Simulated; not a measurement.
# Ga4As4, BLYP: a self-consistent calculation at fixed positions

Program: an electronic-structure code (development build), plane waves with its own PAW datasets. The cell is strained, with displaced atoms. It was generated, and needn't be a real material.

## Input

Lengths are in Å, energies in eV and positions fractional. Keys for the starting density, mixing and convergence are left out.

```yaml
crystal:
  lattice:
    - [0.036123, -0.054062, 5.6608]
    - [5.607695, -0.013011, 0.036123]
    - [2.808898, 5.592548, 2.794399]
  atoms:
    - { symbol: Ga, position: [0.967643, 0.999063, 0.996843] }
    - { symbol: Ga, position: [0.500308, 0.511005, 0.991174] }
    - { symbol: Ga, position: [0.800534, 0.285245, 0.466278] }
    - { symbol: Ga, position: [0.26371, 0.755128, 0.519533] }
    - { symbol: As, position: [0.110992, 0.141957, 0.309791] }
    - { symbol: As, position: [0.670356, 0.659946, 0.226061] }
    - { symbol: As, position: [0.873213, 0.337841, 0.733444] }
    - { symbol: As, position: [0.398744, 0.866478, 0.749408] }
kpoints:
  mp_grid: { grid: [4, 4, 3], shift: [0.0, 0.5, 0.0] }
magnetization:
  spin_polarized: false
scf:
  occupations: { method: cold, width: 0.0319 }
  lower_state_search: "off"
hamiltonian:
  pseudopotentials: { kind: paw }
  xc: blyp
basis:
  ecutwfc: 420
```

## Result

- Free energy: -34637.0957 eV per cell, -4329.6370 eV per atom (its zero depends on the PAW datasets)
- Energy extrapolated to zero smearing: -34637.0957 eV per cell
- Valence electrons: 112
- k-points at the start of the run: 24
- Spin: not polarised

Electrons near each atom are the smooth valence density's integral over a sphere (radii in Å: Ga 1.40, As 1.40). The spheres may overlap, only waves up to 11 Å⁻¹ are summed, and the values aren't ionic charges.

| Atom | Electrons |
|---|---|
| Ga 1 | 12.42 |
| Ga 2 | 12.15 |
| Ga 3 | 12.85 |
| Ga 4 | 12.14 |
| As 5 | 14.52 |
| As 6 | 14.47 |
| As 7 | 14.45 |
| As 8 | 14.32 |

Long-wave Fourier components of the smooth valence density, as its integral over the cell times exp(-iG·r), in electrons:

| h k l | d, Å | Re | Im |
|---|---|---|---|
| 0 0 1 | 5.625 | -3.94 | 0.85 |
| 1 0 0 | 5.095 | 4.64 | 6.31 |
| 0 1 0 | 5.027 | 0.97 | 0.55 |
| 1 0 1 | 5.018 | -2.58 | 0.97 |
| 0 1 1 | 5.010 | -2.21 | 8.11 |
| 1 1 1 | 4.009 | 1.46 | 19.5 |
| 1 -1 0 | 3.958 | 0.14 | 10.7 |
| 1 1 0 | 3.291 | 32.6 | -46.0 |
| 1 -1 -1 | 3.253 | 39.4 | 39.5 |
| 1 1 2 | 3.239 | 42.6 | 36.4 |
| 1 -1 1 | 3.222 | 32.9 | -39.4 |
| 1 0 -1 | 3.154 | -11.2 | 10.2 |
| 0 1 -1 | 3.124 | -0.10 | 4.44 |
| 0 1 2 | 3.111 | 9.67 | 5.48 |

This state isn't known to be the ground state.
